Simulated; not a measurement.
# Ag2InLa, r2SCAN: a self-consistent calculation at fixed positions

Program: an electronic-structure code (development build), plane waves with its own PAW datasets. The cell is strained, with displaced atoms. It was generated, and needn't be a real material.

## Input

Lengths are in Å, energies in eV and positions fractional. Keys for the starting density, mixing and convergence are left out.

```yaml
crystal:
  lattice:
    - [-0.047799, 3.546497, 3.569632]
    - [3.454142, -0.017779, 3.539611]
    - [3.439439, 3.501773, -0.003075]
  atoms:
    - { symbol: Ag, position: [0.204521, 0.19101, 0.278337] }
    - { symbol: Ag, position: [0.754418, 0.752118, 0.738718] }
    - { symbol: In, position: [0.009291, 0.063641, 0.935001] }
    - { symbol: La, position: [0.512187, 0.529008, 0.488278] }
kpoints:
  mp_grid: { grid: [5, 5, 5], shift: [0.0, 0.0, 0.0] }
magnetization:
  spin_polarized: false
scf:
  occupations: { method: fermi_dirac, width: 0.0889 }
  lower_state_search: "off"
hamiltonian:
  pseudopotentials: { kind: paw }
  xc: r2scan
basis:
  ecutwfc: 500
```

## Result

- Free energy: -27085.2403 eV per cell, -6771.3101 eV per atom (its zero depends on the PAW datasets)
- Energy extrapolated to zero smearing: -27085.2181 eV per cell
- Valence electrons: 62
- k-points at the start of the run: 63
- Spin: not polarised

Electrons near each atom are the smooth valence density's integral over a sphere (radii in Å: Ag 1.40, In 1.40, La 1.40). The spheres may overlap, only waves up to 11 Å⁻¹ are summed, and the values aren't ionic charges.

| Atom | Electrons |
|---|---|
| Ag 1 | 18.28 |
| Ag 2 | 18.20 |
| In 3 | 11.58 |
| La 4 | 8.33 |

Long-wave Fourier components of the smooth valence density, as the integral over the cell of the density times exp(-iG·r), in electrons:

| h k l | d, Å | Re | Im |
|---|---|---|---|
| 1 0 0 | 4.111 | 8.07 | 0.54 |
| 0 1 0 | 4.065 | 8.41 | -1.54 |
| 0 0 1 | 4.042 | -1.06 | 3.52 |
| 1 1 1 | 4.037 | -2.93 | -1.05 |
| 1 1 0 | 3.556 | -12.5 | -13.2 |
| 1 0 1 | 3.533 | -14.8 | 0.84 |
| 0 1 1 | 3.470 | -14.1 | -3.94 |
| 2 1 1 | 2.515 | 27.7 | 6.18 |
| 1 -1 0 | 2.498 | 30.1 | 1.29 |
| 0 1 -1 | 2.497 | 26.9 | -0.46 |
| 1 0 -1 | 2.495 | 28.7 | 0.56 |
| 1 2 1 | 2.472 | 25.8 | 4.61 |
| 1 1 2 | 2.454 | 29.0 | 6.07 |
| 2 1 0 | 2.152 | -5.25 | -5.75 |

This state isn't known to be the ground state.
